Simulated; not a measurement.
# HN2F6, PBE: a self-consistent calculation at fixed positions

Program: an electronic-structure code (development build), plane waves with its own PAW datasets. The cell is a known structure type with other elements put in, then strained and with its atoms displaced. It was generated, and needn't be a real material.

## Input

Lengths are in Å, energies in eV and positions fractional. Keys for the starting density, mixing and convergence are left out.

```yaml
crystal:
  lattice:
    - [2.964791, 5.123764, 0.00714]
    - [-2.984113, 5.134919, 8.7e-05]
    - [0.005487, 0.003246, 4.632777]
  atoms:
    - { symbol: H, position: [0.994275, 0.99979, 0.988068] }
    - { symbol: "N", position: [0.671528, 0.66501, 0.70368] }
    - { symbol: "N", position: [0.335916, 0.338039, 0.291646] }
    - { symbol: F, position: [0.306498, 0.845464, 0.23051] }
    - { symbol: F, position: [0.836209, 0.313848, 0.224652] }
    - { symbol: F, position: [0.856782, 0.836812, 0.234268] }
    - { symbol: F, position: [0.15679, 0.158517, 0.769475] }
    - { symbol: F, position: [0.171326, 0.679137, 0.76028] }
    - { symbol: F, position: [0.690845, 0.15476, 0.772098] }
kpoints:
  mp_grid: { grid: [4, 4, 4], shift: [0.5, 0.5, 0.5] }
magnetization:
  spin_polarized: false
scf:
  occupations: { method: fermi_dirac, width: 0.0916 }
  lower_state_search: "off"
hamiltonian:
  pseudopotentials: { kind: paw }
  xc: pbe
basis:
  ecutwfc: 420
```

## Result

- Free energy: -5600.2562 eV per cell, -622.2507 eV per atom (its zero depends on the PAW datasets)
- Energy extrapolated to zero smearing: -5599.9503 eV per cell
- Valence electrons: 53
- k-points at the start of the run: 32
- Spin: not polarised

Electrons near each atom are the smooth valence density's integral over a sphere (radii in Å: H 0.66, N 1.02, F 0.96). The spheres may overlap, only waves up to 11 Å⁻¹ are summed, and the values aren't ionic charges.

| Atom | Electrons |
|---|---|
| H 1 | 0.25 |
| N 2 | 3.75 |
| N 3 | 3.74 |
| F 4 | 6.35 |
| F 5 | 6.35 |
| F 6 | 6.35 |
| F 7 | 6.35 |
| F 8 | 6.35 |
| F 9 | 6.36 |

Long-wave Fourier components of the smooth valence density, as its integral over the cell times exp(-iG·r), in electrons:

| h k l | d, Å | Re | Im |
|---|---|---|---|
| 0 1 0 | 5.155 | 5.26 | 0.02 |
| 1 0 0 | 5.138 | 5.99 | -0.39 |
| 1 1 0 | 5.129 | 6.81 | 0.33 |
| 0 0 1 | 4.633 | 2.89 | 0.06 |
| 0 1 -1 | 3.448 | -1.01 | -0.74 |
| 1 0 1 | 3.445 | 5.11 | -0.20 |
| 0 1 1 | 3.443 | 5.59 | -0.80 |
| 1 1 1 | 3.441 | -0.12 | -0.84 |
| 1 0 -1 | 3.436 | -0.92 | 0.83 |
| 1 1 -1 | 3.436 | 4.85 | 0.06 |
| 1 -1 0 | 2.974 | -4.16 | -0.28 |
| 1 2 0 | 2.970 | -4.08 | -0.23 |
| 2 1 0 | 2.960 | -3.90 | 0.00 |
| 0 2 0 | 2.577 | -16.2 | -0.37 |

This state isn't known to be the ground state.
